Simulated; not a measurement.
# S8Sc4Mn2, r2SCAN: a self-consistent calculation at fixed positions

Program: an electronic-structure code (development build), plane waves with its own PAW datasets. The cell is strained, with displaced atoms. It was generated, and needn't be a real material.

## Input

Lengths are in Å, energies in eV and positions fractional. Keys for the starting density, mixing and convergence are left out.

```yaml
crystal:
  lattice:
    - [0.008792, 5.56544, 5.234088]
    - [5.429662, 0.056762, 5.186117]
    - [5.474153, 5.56196, 0.012271]
  atoms:
    - { symbol: S, position: [0.307939, 0.228677, 0.221469] }
    - { symbol: S, position: [0.320804, 0.731065, 0.738283] }
    - { symbol: S, position: [0.266015, 0.230236, 0.744755] }
    - { symbol: S, position: [0.722146, 0.295423, 0.768318] }
    - { symbol: S, position: [0.737592, 0.244536, 0.298931] }
    - { symbol: S, position: [0.733112, 0.719124, 0.760817] }
    - { symbol: S, position: [0.247108, 0.759978, 0.255595] }
    - { symbol: S, position: [0.719295, 0.693702, 0.290641] }
    - { symbol: Sc, position: [0.484473, 0.529445, 0.471857] }
    - { symbol: Sc, position: [0.98244, 0.558601, 0.49994] }
    - { symbol: Sc, position: [0.53942, 0.512177, 0.978556] }
    - { symbol: Sc, position: [0.490348, 0.99814, 0.526799] }
    - { symbol: Mn, position: [0.183029, 0.155735, 0.059339] }
    - { symbol: Mn, position: [0.870045, 0.863377, 0.854462] }
kpoints:
  mp_grid: { grid: [3, 3, 3], shift: [0.0, 0.5, 0.0] }
magnetization:
  spin_polarized: false
scf:
  occupations: { method: fermi_dirac }
  lower_state_search: "off"
hamiltonian:
  pseudopotentials: { kind: paw }
  xc: r2scan
basis:
  ecutwfc: 500
```

## Result

- Free energy: -23629.3146 eV per cell, -1687.8082 eV per atom (its zero depends on the PAW datasets)
- Energy extrapolated to zero smearing: -23629.1585 eV per cell
- Valence electrons: 122
- k-points at the start of the run: 14
- Spin: not polarised

Electrons near each atom are the smooth valence density's integral over a sphere (radii in Å: S 1.32, Sc 1.40, Mn 1.40). The spheres may overlap, only waves up to 11 Å⁻¹ are summed, and the values aren't ionic charges.

| Atom | Electrons |
|---|---|
| S 1 | 5.32 |
| S 2 | 5.49 |
| S 3 | 5.65 |
| S 4 | 5.37 |
| S 5 | 5.32 |
| S 6 | 5.78 |
| S 7 | 5.43 |
| S 8 | 5.52 |
| Sc 9 | 9.88 |
| Sc 10 | 9.49 |
| Sc 11 | 9.95 |
| Sc 12 | 9.64 |
| Mn 13 | 14.52 |
| Mn 14 | 13.86 |

Long-wave Fourier components of the smooth valence density, as the integral over the cell of the density times exp(-iG·r), in electrons:

| h k l | d, Å | Re | Im |
|---|---|---|---|
| 1 1 1 | 6.252 | -3.00 | -6.87 |
| 1 0 0 | 6.242 | -10.8 | 0.07 |
| 0 0 1 | 6.234 | 0.82 | 7.24 |
| 0 1 0 | 6.167 | -4.27 | 4.57 |
| 1 0 1 | 5.535 | -2.09 | -1.69 |
| 0 1 1 | 5.447 | -0.22 | -5.19 |
| 1 1 0 | 5.204 | -7.45 | -4.74 |
| 1 1 2 | 3.901 | -21.2 | 4.10 |
| 1 -1 0 | 3.864 | 24.0 | -9.19 |
| 2 1 1 | 3.813 | -21.8 | 2.08 |
| 1 0 -1 | 3.776 | 20.6 | -6.86 |
| 0 1 -1 | 3.770 | 20.8 | -11.8 |
| 1 2 1 | 3.750 | -20.2 | 2.95 |
| 2 1 2 | 3.330 | -26.0 | -2.83 |

This state isn't known to be the ground state. Spin polarisation was switched off, and a magnetic state may lie much lower.
